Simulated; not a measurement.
# Al2Ge2Nd2, PBEsol: a self-consistent calculation at fixed positions

Program: an electronic-structure code (development build), plane waves with its own PAW datasets. The cell is a known structure type with other elements put in, then strained and with its atoms displaced. It was generated, and needn't be a real material.

## Input

Lengths are in Å, energies in eV and positions fractional. Keys for the starting density, mixing and convergence are left out.

```yaml
crystal:
  lattice:
    - [4.106031, 0.060223, -0.000309]
    - [0.060223, 4.071924, -0.080694]
    - [-0.00059, -0.153849, 7.892814]
  atoms:
    - { symbol: Al, position: [0.649993, 0.304522, 0.017164] }
    - { symbol: Al, position: [0.231667, 0.725987, 0.989472] }
    - { symbol: Ge, position: [0.253412, 0.238085, 0.203694] }
    - { symbol: Ge, position: [0.766713, 0.859837, 0.79264] }
    - { symbol: Nd, position: [0.216733, 0.256459, 0.669339] }
    - { symbol: Nd, position: [0.752276, 0.730574, 0.342199] }
kpoints:
  mp_grid: { grid: [5, 5, 3], shift: [0.5, 0.0, 0.5] }
magnetization:
  spin_polarized: false
scf:
  occupations: { method: cold, width: 0.2488 }
  lower_state_search: "off"
hamiltonian:
  pseudopotentials: { kind: paw }
  xc: pbesol
basis:
  ecutwfc: 420
```

## Result

- Free energy: -24025.6149 eV per cell, -4004.2691 eV per atom (its zero depends on the PAW datasets)
- Energy extrapolated to zero smearing: -24025.4211 eV per cell
- Valence electrons: 62
- k-points at the start of the run: 38
- Spin: not polarised

Electrons near each atom are the smooth valence density's integral over a sphere (radii in Å: Al 1.40, Ge 1.40, Nd 1.40). The spheres may overlap, only waves up to 11 Å⁻¹ are summed, and the values aren't ionic charges.

| Atom | Electrons |
|---|---|
| Al 1 | 2.43 |
| Al 2 | 2.29 |
| Ge 3 | 13.19 |
| Ge 4 | 13.15 |
| Nd 5 | 11.61 |
| Nd 6 | 11.58 |

Long-wave Fourier components of the smooth valence density, as its integral over the cell times exp(-iG·r), in electrons:

| h k l | d, Å | Re | Im |
|---|---|---|---|
| 0 0 1 | 7.888 | -0.69 | 0.45 |
| 1 0 0 | 4.105 | 2.31 | -0.12 |
| 0 1 0 | 4.068 | 5.91 | -2.59 |
| 0 0 2 | 3.944 | -24.8 | 0.06 |
| 0 1 -1 | 3.675 | 6.73 | -7.79 |
| 1 0 1 | 3.642 | -7.84 | 1.72 |
| 1 0 -1 | 3.640 | 5.53 | -3.81 |
| 0 1 1 | 3.559 | -2.50 | 5.08 |
| 1 1 0 | 2.933 | -27.8 | 4.91 |
| 0 1 -2 | 2.889 | 14.4 | 0.24 |
| 1 -1 0 | 2.848 | 28.5 | 4.64 |
| 1 0 2 | 2.845 | -22.0 | 0.11 |
| 1 0 -2 | 2.843 | 18.7 | 0.71 |
| 0 1 2 | 2.778 | -24.5 | 4.54 |

This state isn't known to be the ground state.
